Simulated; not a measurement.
# Dy2Fe4, PBE: a self-consistent calculation at fixed positions

Program: an electronic-structure code (development build), plane waves with its own PAW datasets. The cell is a known structure type with other elements put in, at an estimated volume. It was generated, and needn't be a real material.

## Input

Lengths are in Å, energies in eV and positions fractional. Keys for the starting density, mixing and convergence are left out.

```yaml
crystal:
  lattice:
    - [0.0, 3.811633, 3.811633]
    - [3.811633, 0.0, 3.811633]
    - [3.811633, 3.811633, 0.0]
  atoms:
    - { symbol: Dy, position: [0.0, 0.0, 0.0] }
    - { symbol: Dy, position: [0.25, 0.25, 0.25] }
    - { symbol: Fe, position: [0.625, 0.625, 0.625] }
    - { symbol: Fe, position: [0.125, 0.625, 0.625] }
    - { symbol: Fe, position: [0.625, 0.625, 0.125] }
    - { symbol: Fe, position: [0.625, 0.125, 0.625] }
kpoints:
  mp_grid: { grid: [4, 4, 4], shift: [0.0, 0.0, 0.0] }
magnetization:
  spin_polarized: false
scf:
  occupations: { method: fermi_dirac }
  lower_state_search: "off"
hamiltonian:
  pseudopotentials: { kind: paw }
  xc: pbe
basis:
  ecutwfc: 420
```

## Result

- Free energy: -39123.4045 eV per cell, -6520.5674 eV per atom (its zero depends on the PAW datasets)
- Energy extrapolated to zero smearing: -39122.5037 eV per cell
- Valence electrons: 104
- k-points at the start of the run: 8
- Spin: not polarised

Electrons near each atom are the smooth valence density's integral over a sphere (radii in Å: Dy 1.40, Fe 1.40). The spheres may overlap, only waves up to 11 Å⁻¹ are summed, and the values aren't ionic charges.

| Atom | Electrons |
|---|---|
| Dy 1 | 17.93 |
| Dy 2 | 17.93 |
| Fe 3 | 15.46 |
| Fe 4 | 15.46 |
| Fe 5 | 15.46 |
| Fe 6 | 15.46 |

Long-wave Fourier components of the smooth valence density, as its integral over the cell times exp(-iG·r), in electrons:

| h k l | d, Å | Re | Im |
|---|---|---|---|
| 0 0 1 | 4.401 | -3.47 | 3.47 |
| 0 1 0 | 4.401 | -3.47 | 3.47 |
| 1 0 0 | 4.401 | -3.47 | 3.47 |
| 1 1 1 | 4.401 | -3.47 | -3.47 |
| 1 2 1 | 2.695 | 23.3 | 0.00 |
| 2 1 1 | 2.695 | 23.3 | 0.00 |
| 0 1 -1 | 2.695 | 23.3 | 0.00 |
| 1 0 -1 | 2.695 | 23.3 | 0.00 |
| 1 1 2 | 2.695 | 23.3 | 0.00 |
| 1 -1 0 | 2.695 | 23.3 | 0.00 |
| 0 1 2 | 2.299 | 23.5 | 23.5 |
| 0 2 1 | 2.299 | 23.5 | 23.5 |
| 1 0 2 | 2.299 | 23.5 | 23.5 |
| 1 1 -1 | 2.299 | 23.5 | -23.5 |

This state isn't known to be the ground state.
